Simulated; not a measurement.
# Si4Hf2, PBE: a self-consistent calculation at fixed positions

Program: an electronic-structure code (development build), plane waves with its own PAW datasets. The cell is a known structure type with other elements put in, at an estimated volume. It was generated, and needn't be a real material.

## Input

Lengths are in Å, energies in eV and positions fractional. Keys for the starting density, mixing and convergence are left out.

```yaml
crystal:
  lattice:
    - [3.806054, 0.0, 0.0]
    - [1.903027, -7.520605, 0.0]
    - [0.0, 0.0, -3.777227]
  atoms:
    - { symbol: Si, position: [0.75, 0.5, 0.75] }
    - { symbol: Si, position: [0.25, 0.5, 0.25] }
    - { symbol: Hf, position: [0.106, 0.788, 0.75] }
    - { symbol: Hf, position: [0.894, 0.212, 0.25] }
    - { symbol: Si, position: [0.441, 0.118, 0.75] }
    - { symbol: Si, position: [0.559, 0.882, 0.25] }
kpoints:
  mp_grid: { grid: [5, 3, 5], shift: [0.5, 0.0, 0.0] }
magnetization:
  spin_polarized: false
scf:
  occupations: { method: fermi_dirac }
  lower_state_search: "off"
hamiltonian:
  pseudopotentials: { kind: paw }
  xc: pbe
basis:
  ecutwfc: 420
```

## Result

- Free energy: -33988.9814 eV per cell, -5664.8302 eV per atom (its zero depends on the PAW datasets)
- Energy extrapolated to zero smearing: -33988.9589 eV per cell
- Valence electrons: 68
- k-points at the start of the run: 24
- Spin: not polarised

Electrons near each atom are the smooth valence density's integral over a sphere (radii in Å: Si 1.40, Hf 1.40). The spheres may overlap, only waves up to 11 Å⁻¹ are summed, and the values aren't ionic charges.

| Atom | Electrons |
|---|---|
| Si 1 | 3.30 |
| Si 2 | 3.30 |
| Hf 3 | 24.00 |
| Hf 4 | 24.00 |
| Si 5 | 3.42 |
| Si 6 | 3.42 |

Long-wave Fourier components of the smooth valence density, as its integral over the cell times exp(-iG·r), in electrons:

| h k l | d, Å | Re | Im |
|---|---|---|---|
| 0 1 0 | 7.521 | 9.65 | 0.00 |
| 0 2 0 | 3.760 | -31.3 | 0.00 |
| 1 0 0 | 3.690 | 27.6 | 0.00 |
| 1 1 0 | 3.690 | 27.6 | 0.00 |
| 0 1 1 | 3.375 | -34.3 | 0.00 |
| 0 1 -1 | 3.375 | 34.3 | 0.00 |
| 1 2 0 | 3.031 | -15.5 | 0.00 |
| 1 -1 0 | 3.031 | -15.5 | 0.00 |
| 0 2 1 | 2.665 | -13.1 | 0.00 |
| 0 2 -1 | 2.665 | 13.1 | 0.00 |
| 1 0 1 | 2.639 | 18.7 | 0.00 |
| 1 0 -1 | 2.639 | -18.7 | 0.00 |
| 1 1 1 | 2.639 | -18.7 | 0.00 |
| 1 1 -1 | 2.639 | 18.7 | 0.00 |

This state isn't known to be the ground state.
